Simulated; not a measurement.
# PdF2Ag2, HSE06: a self-consistent calculation at fixed positions

Program: an electronic-structure code (development build), plane waves with its own PAW datasets. The cell is a known structure type with other elements put in, at an estimated volume. It was generated, and needn't be a real material.

## Input

Lengths are in Å, energies in eV and positions fractional. Keys for the starting density, mixing and convergence are left out.

```yaml
crystal:
  lattice:
    - [0.0, 3.120159, 0.0]
    - [4.725027, 0.0, 0.0]
    - [2.362514, 1.560079, -5.133308]
  atoms:
    - { symbol: Pd, position: [0.0, 0.0, 0.0] }
    - { symbol: F, position: [0.3627, 0.8627, 0.2746] }
    - { symbol: F, position: [0.6373, 0.1373, 0.7254] }
    - { symbol: Ag, position: [0.35758, 0.35758, 0.28484] }
    - { symbol: Ag, position: [0.64242, 0.64242, 0.71516] }
kpoints:
  mp_grid: { grid: [4, 3, 2], shift: [0, 0, 0] }
magnetization:
  spin_polarized: false
scf:
  occupations: { method: cold, width: 0.0288 }
hamiltonian:
  pseudopotentials: { kind: paw }
  xc: hse06
basis:
  ecutwfc: 420
```

## Result

The hybrid ran on the mesh above. Its free energy and density were then corrected to a 6×4×4 mesh, by adding the change that a PBE run showed between the two meshes.

- Free energy: -23775.2255 eV per cell, -4755.0451 eV per atom (its zero depends on the PAW datasets)
- Valence electrons: 70
- k-points at the start of the run: 14
- Spin: not polarised

Electrons near each atom are the smooth valence density's integral over a sphere (radii in Å: Pd 1.40, F 0.96, Ag 1.40). The spheres may overlap, only waves up to 11 Å⁻¹ are summed, and the values aren't ionic charges.

| Atom | Electrons |
|---|---|
| Pd 1 | 17.30 |
| F 2 | 6.73 |
| F 3 | 6.73 |
| Ag 4 | 17.89 |
| Ag 5 | 17.89 |

Long-wave Fourier components of the smooth valence density, as its integral over the cell times exp(-iG·r), in electrons:

| h k l | d, Å | Re | Im |
|---|---|---|---|
| 0 0 1 | 5.133 | 6.28 | 0.00 |
| 0 1 0 | 4.292 | 3.12 | 0.00 |
| 0 1 1 | 4.292 | 3.12 | 0.00 |
| 1 0 0 | 2.985 | -11.2 | 0.00 |
| 1 0 1 | 2.985 | -11.2 | 0.00 |
| 0 1 2 | 2.772 | 23.4 | 0.00 |
| 0 1 -1 | 2.772 | 23.4 | 0.00 |
| 1 1 1 | 2.604 | 23.0 | 0.00 |
| 1 -1 0 | 2.604 | 23.0 | 0.00 |
| 0 0 2 | 2.567 | -19.5 | 0.00 |
| 0 2 1 | 2.362 | 39.2 | 0.00 |
| 1 1 0 | 2.322 | 6.20 | 0.00 |
| 1 -1 -1 | 2.322 | 6.20 | 0.00 |
| 1 1 2 | 2.322 | 6.20 | 0.00 |

This state isn't known to be the ground state.
